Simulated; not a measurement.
# P6Sr6, r2SCAN: a self-consistent calculation at fixed positions

Program: an electronic-structure code (development build), plane waves with its own PAW datasets. The cell is a known structure type with other elements put in, at an estimated volume, with no exact symmetry. It was generated, and needn't be a real material.

## Input

Lengths are in Å, energies in eV and positions fractional. Keys for the starting density, mixing and convergence are left out.

```yaml
crystal:
  lattice:
    - [4.08705698, 7.21007087, 0.02594175]
    - [-4.0190764, 7.17082217, 0.02376691]
    - [0.00163062, 0.0215281, 6.22704816]
  atoms:
    - { symbol: P, position: [0.339379, 0.323321, 0.214865] }
    - { symbol: P, position: [0.324921, 0.329663, 0.828624] }
    - { symbol: P, position: [0.653018, 0.662176, 0.200217] }
    - { symbol: P, position: [0.677014, 0.671242, 0.79586] }
    - { symbol: P, position: [0.988084, 0.00833, 0.324398] }
    - { symbol: P, position: [0.01546, 0.003222, 0.688377] }
    - { symbol: Sr, position: [0.300884, 0.69234, 0.004522] }
    - { symbol: Sr, position: [0.716295, 0.974783, 0.001881] }
    - { symbol: Sr, position: [0.002715, 0.302042, 0.992664] }
    - { symbol: Sr, position: [0.631341, 0.365401, 0.475182] }
    - { symbol: Sr, position: [0.35501, 0.008193, 0.509358] }
    - { symbol: Sr, position: [0.993409, 0.618798, 0.522102] }
kpoints:
  mp_grid: { grid: [3, 3, 3], shift: [0.0, 0.5, 0.0] }
magnetization:
  spin_polarized: false
scf:
  occupations: { method: fermi_dirac }
  lower_state_search: "off"
hamiltonian:
  pseudopotentials: { kind: paw }
  xc: r2scan
basis:
  ecutwfc: 500
```

## Result

- Free energy: -25899.9998 eV per cell, -2158.3333 eV per atom (its zero depends on the PAW datasets)
- Energy extrapolated to zero smearing: -25899.9983 eV per cell
- Valence electrons: 90
- k-points at the start of the run: 14
- Spin: not polarised

Electrons near each atom are the smooth valence density's integral over a sphere (radii in Å: P 1.39, Sr 1.40). The spheres may overlap, only waves up to 11 Å⁻¹ are summed, and the values aren't ionic charges.

| Atom | Electrons |
|---|---|
| P 1 | 4.44 |
| P 2 | 4.44 |
| P 3 | 4.39 |
| P 4 | 4.42 |
| P 5 | 4.51 |
| P 6 | 4.53 |
| Sr 7 | 8.03 |
| Sr 8 | 8.03 |
| Sr 9 | 8.05 |
| Sr 10 | 8.01 |
| Sr 11 | 8.01 |
| Sr 12 | 8.00 |

Long-wave Fourier components of the smooth valence density, as its integral over the cell times exp(-iG·r), in electrons:

| h k l | d, Å | Re | Im |
|---|---|---|---|
| 1 1 0 | 7.190 | -1.26 | -1.13 |
| 1 0 0 | 7.090 | 1.48 | -0.22 |
| 0 1 0 | 7.033 | -0.38 | -0.32 |
| 0 0 1 | 6.227 | 2.12 | 0.14 |
| 1 1 1 | 4.723 | 0.37 | -1.64 |
| 1 1 -1 | 4.691 | -0.84 | 4.05 |
| 1 0 1 | 4.688 | 1.39 | 2.69 |
| 1 0 -1 | 4.670 | -0.83 | -2.89 |
| 0 1 1 | 4.669 | -1.72 | 2.17 |
| 0 1 -1 | 4.655 | 1.28 | 0.97 |
| 2 1 0 | 4.143 | -1.58 | -0.73 |
| 1 2 0 | 4.109 | -0.09 | -0.35 |
| 1 -1 0 | 4.053 | 2.22 | 0.38 |
| 2 2 0 | 3.595 | 3.15 | -0.31 |

This state isn't known to be the ground state.
